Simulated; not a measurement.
# WCuGa3, PBE: a self-consistent calculation at fixed positions

Program: an electronic-structure code (development build), plane waves with its own PAW datasets. The cell is a known structure type with other elements put in, then strained and with its atoms displaced. It was generated, and needn't be a real material.

## Input

Lengths are in Å, energies in eV and positions fractional. Keys for the starting density, mixing and convergence are left out.

```yaml
crystal:
  lattice:
    - [-0.009775, 4.150873, -0.009569]
    - [4.132377, -0.009775, -0.018369]
    - [2.083702, 2.082219, -5.057563]
  atoms:
    - { symbol: W, position: [0.145394, 0.120088, 0.720839] }
    - { symbol: Cu, position: [0.506521, 0.517386, 0.974719] }
    - { symbol: Ga, position: [0.881566, 0.370054, 0.245892] }
    - { symbol: Ga, position: [0.371909, 0.88243, 0.228451] }
    - { symbol: Ga, position: [0.75101, 0.768035, 0.498712] }
kpoints:
  mp_grid: { grid: [5, 5, 4], shift: [0.0, 0.0, 0.0] }
magnetization:
  spin_polarized: false
scf:
  occupations: { method: fermi_dirac }
  lower_state_search: "off"
hamiltonian:
  pseudopotentials: { kind: paw }
  xc: pbe
basis:
  ecutwfc: 420
```

## Result

- Free energy: -28354.9187 eV per cell, -5670.9837 eV per atom (its zero depends on the PAW datasets)
- Energy extrapolated to zero smearing: -28354.8408 eV per cell
- Valence electrons: 72
- k-points at the start of the run: 51
- Spin: not polarised

Electrons near each atom are the smooth valence density's integral over a sphere (radii in Å: W 1.40, Cu 1.40, Ga 1.40). The spheres may overlap, only waves up to 11 Å⁻¹ are summed, and the values aren't ionic charges.

| Atom | Electrons |
|---|---|
| W 1 | 11.94 |
| Cu 2 | 18.70 |
| Ga 3 | 12.22 |
| Ga 4 | 12.20 |
| Ga 5 | 12.36 |

Long-wave Fourier components of the smooth valence density, as its integral over the cell times exp(-iG·r), in electrons:

| h k l | d, Å | Re | Im |
|---|---|---|---|
| 0 0 1 | 5.043 | 5.53 | -8.93 |
| 1 0 1 | 3.845 | -10.9 | -6.58 |
| 0 1 1 | 3.836 | -11.9 | -2.98 |
| 1 0 0 | 3.832 | -9.87 | 3.16 |
| 0 1 0 | 3.812 | -7.48 | 5.06 |
| 1 -1 0 | 2.936 | 12.4 | 0.86 |
| 1 1 1 | 2.921 | 12.4 | -1.38 |
| 0 1 2 | 2.619 | -17.2 | 7.10 |
| 1 0 2 | 2.619 | -20.2 | 9.21 |
| 1 0 -1 | 2.607 | -19.1 | -8.66 |
| 0 1 -1 | 2.597 | -17.7 | -7.22 |
| 1 -1 -1 | 2.540 | 1.76 | -23.8 |
| 1 1 2 | 2.539 | 1.10 | 24.8 |
| 1 -1 1 | 2.534 | 3.45 | 24.0 |

This state isn't known to be the ground state.
